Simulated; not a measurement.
# Cs2H2, a composed functional: a self-consistent calculation at fixed positions

Program: an electronic-structure code (development build), plane waves with its own PAW datasets. The cell is strained, with displaced atoms. It was generated, and needn't be a real material.

## Input

Lengths are in Å, energies in eV and positions fractional. Keys for the starting density, mixing and convergence are left out.

```yaml
crystal:
  lattice:
    - [-6.148317, 3.194302, 3.066006]
    - [3.119298, -0.057584, 3.21387]
    - [3.059185, 3.161824, 0.00253]
  atoms:
    - { symbol: Cs, position: [0.00695, 0.072468, 0.967048] }
    - { symbol: Cs, position: [0.495, 0.470123, 0.494137] }
    - { symbol: H, position: [0.276315, 0.865441, 0.725188] }
    - { symbol: H, position: [0.724772, 0.240988, 0.219169] }
kpoints:
  mp_grid: { grid: [3, 5, 5], shift: [0.5, 0.5, 0.5] }
magnetization:
  spin_polarized: false
scf:
  occupations: { method: fermi_dirac }
  lower_state_search: "off"
hamiltonian:
  pseudopotentials: { kind: paw }
  xc:
    exchange: { pbe: { weight: 1.0, kappa: 0.926, mu: 0.2655 } }
    correlation: pbe
basis:
  ecutwfc: 420
```

## Result

- Free energy: -11467.8706 eV per cell, -2866.9676 eV per atom (its zero depends on the PAW datasets)
- Energy extrapolated to zero smearing: -11467.8706 eV per cell
- Valence electrons: 20
- k-points at the start of the run: 38
- Spin: not polarised

Electrons near each atom are the smooth valence density's integral over a sphere (radii in Å: Cs 1.40, H 0.66). The spheres may overlap, only waves up to 11 Å⁻¹ are summed, and the values aren't ionic charges.

| Atom | Electrons |
|---|---|
| Cs 1 | 6.69 |
| Cs 2 | 6.71 |
| H 3 | 0.62 |
| H 4 | 0.61 |

Long-wave Fourier components of the smooth valence density, as its integral over the cell times exp(-iG·r), in electrons:

| h k l | d, Å | Re | Im |
|---|---|---|---|
| 1 0 0 | 7.189 | -0.41 | -0.53 |
| 0 1 0 | 3.873 | 0.35 | -3.05 |
| 0 0 1 | 3.826 | -0.07 | 0.75 |
| 1 -1 -1 | 3.739 | -0.53 | 1.62 |
| 1 -1 0 | 3.706 | 6.22 | 0.42 |
| 0 1 1 | 3.618 | 6.18 | 0.18 |
| 1 0 -1 | 3.612 | 6.13 | -0.71 |
| 2 0 0 | 3.595 | 6.23 | -0.10 |
| 1 0 1 | 3.183 | 8.54 | 1.10 |
| 1 1 0 | 3.175 | 7.79 | -1.42 |
| 2 -1 -1 | 3.081 | 8.08 | 0.27 |
| 2 -1 0 | 2.916 | -0.30 | 1.31 |
| 1 1 1 | 2.888 | 0.79 | -1.61 |
| 2 0 -1 | 2.843 | 0.32 | -0.91 |

This state isn't known to be the ground state.
